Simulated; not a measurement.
# O6Ba2MoMn, a composed functional: a self-consistent calculation at fixed positions

Program: an electronic-structure code (development build), plane waves with its own PAW datasets. The cell is strained, with displaced atoms. It was generated, and needn't be a real material.

## Input

Lengths are in Å, energies in eV and positions fractional. Keys for the starting density, mixing and convergence are left out.

```yaml
crystal:
  lattice:
    - [-0.004679, 4.169794, 4.176582]
    - [4.161986, -0.001809, 4.173712]
    - [4.162557, 4.167495, -0.00238]
  atoms:
    - { symbol: O, position: [0.7423, 0.274972, 0.264859] }
    - { symbol: O, position: [0.271651, 0.708731, 0.250897] }
    - { symbol: O, position: [0.257398, 0.727, 0.738184] }
    - { symbol: O, position: [0.729225, 0.248986, 0.735117] }
    - { symbol: O, position: [0.241456, 0.255273, 0.741589] }
    - { symbol: O, position: [0.721236, 0.733823, 0.26341] }
    - { symbol: Ba, position: [0.224048, 0.254859, 0.266582] }
    - { symbol: Ba, position: [0.73891, 0.736754, 0.779452] }
    - { symbol: Mo, position: [0.49972, 0.504582, 0.502306] }
    - { symbol: Mn, position: [0.027685, 0.001465, 0.992325] }
kpoints:
  mp_grid: { grid: [4, 4, 4], shift: [0.5, 0.0, 0.5] }
magnetization:
  spin_polarized: false
scf:
  occupations: { method: fermi_dirac }
  lower_state_search: "off"
hamiltonian:
  pseudopotentials: { kind: paw }
  xc: { exchange: b88, correlation: lyp }
basis:
  ecutwfc: 420
```

## Result

- Free energy: -24235.8346 eV per cell, -2423.5835 eV per atom (its zero depends on the PAW datasets)
- Energy extrapolated to zero smearing: -24235.7296 eV per cell
- Valence electrons: 85
- k-points at the start of the run: 32
- Spin: not polarised

Electrons near each atom are the smooth valence density's integral over a sphere (radii in Å: O 0.95, Ba 1.40, Mo 1.40, Mn 1.40). The spheres may overlap, only waves up to 11 Å⁻¹ are summed, and the values aren't ionic charges.

| Atom | Electrons |
|---|---|
| O 1 | 5.68 |
| O 2 | 5.67 |
| O 3 | 5.69 |
| O 4 | 5.67 |
| O 5 | 5.66 |
| O 6 | 5.69 |
| Ba 7 | 7.37 |
| Ba 8 | 7.37 |
| Mo 9 | 13.44 |
| Mn 10 | 14.30 |

Long-wave Fourier components of the smooth valence density, as its integral over the cell times exp(-iG·r), in electrons:

| h k l | d, Å | Re | Im |
|---|---|---|---|
| 1 0 0 | 4.819 | -0.17 | -2.22 |
| 0 0 1 | 4.816 | 0.40 | 0.68 |
| 0 1 0 | 4.815 | -2.34 | -0.08 |
| 1 1 1 | 4.812 | -1.69 | -1.50 |
| 1 1 0 | 4.176 | 21.3 | -4.31 |
| 1 0 1 | 4.170 | 21.4 | -0.79 |
| 0 1 1 | 4.165 | 21.5 | 3.56 |
| 2 1 1 | 2.951 | 15.3 | -6.56 |
| 1 0 -1 | 2.951 | 15.0 | -2.14 |
| 0 1 -1 | 2.950 | 15.4 | -0.78 |
| 1 -1 0 | 2.948 | 15.6 | 0.98 |
| 1 2 1 | 2.947 | 15.4 | -0.48 |
| 1 1 2 | 2.945 | 15.6 | -2.93 |
| 2 1 0 | 2.519 | 3.11 | -2.83 |

This state isn't known to be the ground state.
